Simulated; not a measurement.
# Pt4Sn8, r2SCAN: a self-consistent calculation at fixed positions

Program: an electronic-structure code (development build), plane waves with its own PAW datasets. The cell is a slab in vacuum. It was generated, and needn't be a real material.

## Input

Lengths are in Å, energies in eV and positions fractional. Keys for the starting density, mixing and convergence are left out.

```yaml
crystal:
  lattice:
    - [4.340463, 0.0, 0.0]
    - [2.101632, 3.89637, 0.0]
    - [0.0, 0.0, 29.33407113]
  atoms:
    - { symbol: Pt, position: [0.126602, 0.10405, 0.32303509] }
    - { symbol: Pt, position: [0.450638, 0.574291, 0.44472287] }
    - { symbol: Pt, position: [0.763791, 0.897082, 0.56186828] }
    - { symbol: Pt, position: [0.054471, 0.17587, 0.67593212] }
    - { symbol: Sn, position: [0.505012, 0.501137, 0.35753826] }
    - { symbol: Sn, position: [0.756967, 0.894148, 0.47445466] }
    - { symbol: Sn, position: [0.102606, 0.293541, 0.58670844] }
    - { symbol: Sn, position: [0.514886, 0.570354, 0.71023456] }
    - { symbol: Sn, position: [0.857793, 0.827795, 0.28976544] }
    - { symbol: Sn, position: [0.125914, 0.236569, 0.41832909] }
    - { symbol: Sn, position: [0.432282, 0.571405, 0.54025473] }
    - { symbol: Sn, position: [0.882454, 0.815586, 0.64363248] }
kpoints:
  mp_grid: { grid: [5, 5, 1], shift: [0.0, 0.0, 0.0] }
magnetization:
  spin_polarized: false
scf:
  occupations: { method: cold, width: 0.2469 }
  lower_state_search: "off"
hamiltonian:
  pseudopotentials: { kind: paw }
  xc: r2scan
efield:
  axis: 3
  dipole_correction: true
basis:
  ecutwfc: 500
```

## Result

- Free energy: -98453.5358 eV per cell, -8204.4613 eV per atom (its zero depends on the PAW datasets)
- Energy extrapolated to zero smearing: -98453.5394 eV per cell
- Valence electrons: 184
- k-points at the start of the run: 13
- Spin: not polarised

Electrons near each atom are the smooth valence density's integral over a sphere (radii in Å: Pt 1.40, Sn 1.40). The spheres may overlap, only waves up to 11 Å⁻¹ are summed, and the values aren't ionic charges.

| Atom | Electrons |
|---|---|
| Pt 1 | 17.34 |
| Pt 2 | 17.44 |
| Pt 3 | 17.67 |
| Pt 4 | 17.50 |
| Sn 5 | 12.46 |
| Sn 6 | 12.55 |
| Sn 7 | 12.71 |
| Sn 8 | 12.38 |
| Sn 9 | 12.43 |
| Sn 10 | 12.47 |
| Sn 11 | 12.60 |
| Sn 12 | 12.85 |

Long-wave Fourier components of the smooth valence density, as its integral over the cell times exp(-iG·r), in electrons:

| h k l | d, Å | Re | Im |
|---|---|---|---|
| 0 0 1 | 29.334 | -125 | 2.34 |
| 0 0 2 | 14.667 | 13.0 | -3.88 |
| 0 0 3 | 9.778 | 39.1 | 3.94 |
| 0 0 4 | 7.333 | -11.0 | -2.35 |
| 0 0 5 | 5.867 | -23.3 | -0.22 |
| 0 0 6 | 4.889 | 7.35 | 2.58 |
| 0 0 7 | 4.191 | 35.0 | -4.03 |
| 0 1 0 | 3.896 | 2.21 | 7.06 |
| 0 1 1 | 3.862 | 0.91 | -9.97 |
| 0 1 -1 | 3.862 | 1.51 | -2.85 |
| 1 0 0 | 3.820 | 10.3 | 3.57 |
| 1 0 1 | 3.788 | -7.90 | 0.61 |
| 1 0 -1 | 3.788 | 6.17 | -7.10 |
| 0 1 2 | 3.766 | -2.38 | 0.34 |

This state isn't known to be the ground state.
